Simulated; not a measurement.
# K2OsBr6, PBE: a self-consistent calculation at fixed positions

Program: an electronic-structure code (development build), plane waves with its own PAW datasets. The cell matches entry 1011312 of the Crystallography Open Database, at 1.008 times its volume per atom.

## Input

Lengths are in Å, energies in eV and positions fractional. Keys for the starting density, mixing and convergence are left out.

```yaml
crystal:
  lattice:
    - [0.0, 5.162764, 5.162764]
    - [5.162764, 0.0, 5.162764]
    - [5.162764, 5.162764, 0.0]
  atoms:
    - { symbol: K, position: [0.25, 0.25, 0.25] }
    - { symbol: K, position: [0.75, 0.75, 0.75] }
    - { symbol: Os, position: [0.0, 0.0, 0.0] }
    - { symbol: Br, position: [0.756, 0.244, 0.244] }
    - { symbol: Br, position: [0.244, 0.756, 0.244] }
    - { symbol: Br, position: [0.244, 0.756, 0.756] }
    - { symbol: Br, position: [0.756, 0.244, 0.756] }
    - { symbol: Br, position: [0.244, 0.244, 0.756] }
    - { symbol: Br, position: [0.756, 0.756, 0.244] }
kpoints:
  mp_grid: { grid: [3, 3, 3], shift: [0.0, 0.0, 0.0] }
magnetization:
  spin_polarized: false
scf:
  occupations: { method: fermi_dirac }
  lower_state_search: "off"
hamiltonian:
  pseudopotentials: { kind: paw }
  xc: pbe
basis:
  ecutwfc: 420
```

## Result

- Free energy: -31167.0864 eV per cell, -3463.0096 eV per atom (its zero depends on the PAW datasets)
- Energy extrapolated to zero smearing: -31166.9579 eV per cell
- Valence electrons: 76
- k-points at the start of the run: 4
- Spin: not polarised

Electrons near each atom are the smooth valence density's integral over a sphere (radii in Å: K 1.40, Os 1.40, Br 1.40). The spheres may overlap, only waves up to 11 Å⁻¹ are summed, and the values aren't ionic charges.

| Atom | Electrons |
|---|---|
| K 1 | 7.79 |
| K 2 | 7.79 |
| Os 3 | 14.66 |
| Br 4 | 6.09 |
| Br 5 | 6.09 |
| Br 6 | 6.09 |
| Br 7 | 6.09 |
| Br 8 | 6.09 |
| Br 9 | 6.09 |

Long-wave Fourier components of the smooth valence density, as its integral over the cell times exp(-iG·r), in electrons:

| h k l | d, Å | Re | Im |
|---|---|---|---|
| 0 0 1 | 5.961 | 14.8 | 0.00 |
| 0 1 0 | 5.961 | 14.8 | 0.00 |
| 1 0 0 | 5.961 | 14.8 | 0.00 |
| 1 1 1 | 5.961 | 14.8 | 0.00 |
| 0 1 1 | 5.163 | 9.26 | 0.00 |
| 1 0 1 | 5.163 | 9.26 | 0.00 |
| 1 1 0 | 5.163 | 9.26 | 0.00 |
| 0 1 -1 | 3.651 | 14.5 | 0.00 |
| 1 0 -1 | 3.651 | 14.5 | 0.00 |
| 1 1 2 | 3.651 | 14.5 | 0.00 |
| 1 2 1 | 3.651 | 14.5 | 0.00 |
| 1 -1 0 | 3.651 | 14.5 | 0.00 |
| 2 1 1 | 3.651 | 14.5 | 0.00 |
| 0 1 2 | 3.113 | 9.11 | 0.00 |

This state isn't known to be the ground state.
